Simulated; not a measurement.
# K2HgO2, PBEsol: a self-consistent calculation at fixed positions

Program: an electronic-structure code (development build), plane waves with its own PAW datasets. The cell matches entry 1537420 of the Crystallography Open Database, at 1.020 times its volume per atom.

## Input

Lengths are in Å, energies in eV and positions fractional. Keys for the starting density, mixing and convergence are left out.

```yaml
crystal:
  lattice:
    - [0.0, 3.953776, 0.0]
    - [3.953776, 0.0, 0.0]
    - [1.976888, 1.976888, -6.985541]
  atoms:
    - { symbol: K, position: [0.331, 0.331, 0.338] }
    - { symbol: K, position: [0.669, 0.669, 0.662] }
    - { symbol: Hg, position: [0.0, 0.0, 0.0] }
    - { symbol: O, position: [0.141, 0.141, 0.718] }
    - { symbol: O, position: [0.859, 0.859, 0.282] }
kpoints:
  mp_grid: { grid: [5, 5, 3], shift: [0.0, 0.0, 0.0] }
magnetization:
  spin_polarized: false
scf:
  occupations: { method: cold, width: 0.0153 }
  lower_state_search: "off"
hamiltonian:
  pseudopotentials: { kind: paw }
  xc: pbesol
basis:
  ecutwfc: 420
```

## Result

- Free energy: -17822.1946 eV per cell, -3564.4389 eV per atom (its zero depends on the PAW datasets)
- Energy extrapolated to zero smearing: -17822.1946 eV per cell
- Valence electrons: 50
- k-points at the start of the run: 24
- Spin: not polarised

Electrons near each atom are the smooth valence density's integral over a sphere (radii in Å: K 1.40, Hg 1.40, O 0.95). The spheres may overlap, only waves up to 11 Å⁻¹ are summed, and the values aren't ionic charges.

| Atom | Electrons |
|---|---|
| K 1 | 7.87 |
| K 2 | 7.87 |
| Hg 3 | 18.88 |
| O 4 | 5.57 |
| O 5 | 5.57 |

Long-wave Fourier components of the smooth valence density, as its integral over the cell times exp(-iG·r), in electrons:

| h k l | d, Å | Re | Im |
|---|---|---|---|
| 0 0 1 | 6.986 | 7.46 | 0.00 |
| 0 1 0 | 3.804 | 15.3 | 0.00 |
| 0 1 1 | 3.804 | 15.3 | 0.00 |
| 1 0 0 | 3.804 | 15.3 | 0.00 |
| 1 0 1 | 3.804 | 15.3 | 0.00 |
| 0 0 2 | 3.493 | -0.56 | 0.00 |
| 0 1 2 | 3.014 | 14.6 | 0.00 |
| 0 1 -1 | 3.014 | 14.6 | 0.00 |
| 1 0 2 | 3.014 | 14.6 | 0.00 |
| 1 0 -1 | 3.014 | 14.6 | 0.00 |
| 1 1 1 | 2.796 | 29.6 | 0.00 |
| 1 -1 0 | 2.796 | 29.6 | 0.00 |
| 1 1 0 | 2.596 | 4.62 | 0.00 |
| 1 1 2 | 2.596 | 4.62 | 0.00 |

This state isn't known to be the ground state.
